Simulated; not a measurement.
# Ba3In2Br2O5, r2SCAN: a self-consistent calculation at fixed positions

Program: an electronic-structure code (development build), plane waves with its own PAW datasets. The cell is strained, with displaced atoms. It was generated, and needn't be a real material.

## Input

Lengths are in Å, energies in eV and positions fractional. Keys for the starting density, mixing and convergence are left out.

```yaml
crystal:
  lattice:
    - [-0.100573, 4.074877, -0.033813]
    - [4.321606, -0.100573, 0.007533]
    - [2.087629, 2.089893, -12.962153]
  atoms:
    - { symbol: Ba, position: [0.469928, 0.496595, 0.003088] }
    - { symbol: Ba, position: [0.344346, 0.330406, 0.309882] }
    - { symbol: Ba, position: [0.647502, 0.635455, 0.697262] }
    - { symbol: In, position: [0.078163, 0.084779, 0.838747] }
    - { symbol: In, position: [0.934188, 0.935104, 0.151852] }
    - { symbol: Br, position: [0.227804, 0.207611, 0.583759] }
    - { symbol: Br, position: [0.786834, 0.786176, 0.413713] }
    - { symbol: O, position: [0.615192, 0.077003, 0.822105] }
    - { symbol: O, position: [0.134616, 0.579994, 0.819491] }
    - { symbol: O, position: [0.407058, 0.925192, 0.171737] }
    - { symbol: O, position: [0.900644, 0.420396, 0.178524] }
    - { symbol: O, position: [0.989919, 0.986942, 0.999424] }
kpoints:
  mp_grid: { grid: [5, 4, 2], shift: [0.5, 0.5, 0.0] }
magnetization:
  spin_polarized: false
scf:
  occupations: { method: fermi_dirac, width: 0.0162 }
  lower_state_search: "off"
hamiltonian:
  pseudopotentials: { kind: paw }
  xc: r2scan
basis:
  ecutwfc: 500
```

## Result

- Free energy: -37560.6489 eV per cell, -3130.0541 eV per atom (its zero depends on the PAW datasets)
- Energy extrapolated to zero smearing: -37560.6489 eV per cell
- Valence electrons: 100
- k-points at the start of the run: 20
- Spin: not polarised

Electrons near each atom are the smooth valence density's integral over a sphere (radii in Å: Ba 1.40, In 1.40, Br 1.40, O 0.95). The spheres may overlap, only waves up to 11 Å⁻¹ are summed, and the values aren't ionic charges.

| Atom | Electrons |
|---|---|
| Ba 1 | 7.33 |
| Ba 2 | 7.41 |
| Ba 3 | 7.45 |
| In 4 | 11.83 |
| In 5 | 11.89 |
| Br 6 | 6.16 |
| Br 7 | 6.17 |
| O 8 | 5.76 |
| O 9 | 5.72 |
| O 10 | 5.74 |
| O 11 | 5.69 |
| O 12 | 5.76 |

Long-wave Fourier components of the smooth valence density, as its integral over the cell times exp(-iG·r), in electrons:

| h k l | d, Å | Re | Im |
|---|---|---|---|
| 0 0 1 | 12.948 | 21.6 | 0.43 |
| 0 0 2 | 6.474 | -15.2 | -0.55 |
| 0 0 3 | 4.316 | -18.6 | -3.40 |
| 0 1 0 | 4.261 | 12.6 | -1.42 |
| 0 1 1 | 4.257 | 12.6 | -0.51 |
| 1 0 1 | 4.032 | 13.1 | -1.37 |
| 1 0 0 | 4.012 | 11.6 | -1.78 |
| 0 1 -1 | 3.866 | 6.61 | 1.21 |
| 0 1 2 | 3.857 | 5.48 | 0.92 |
| 1 0 2 | 3.705 | 4.73 | -0.37 |
| 1 0 -1 | 3.659 | 5.66 | 0.07 |
| 0 1 -2 | 3.321 | -5.10 | 1.80 |
| 0 1 3 | 3.312 | -5.83 | 0.23 |
| 0 0 4 | 3.237 | -9.71 | -2.03 |

This state isn't known to be the ground state.
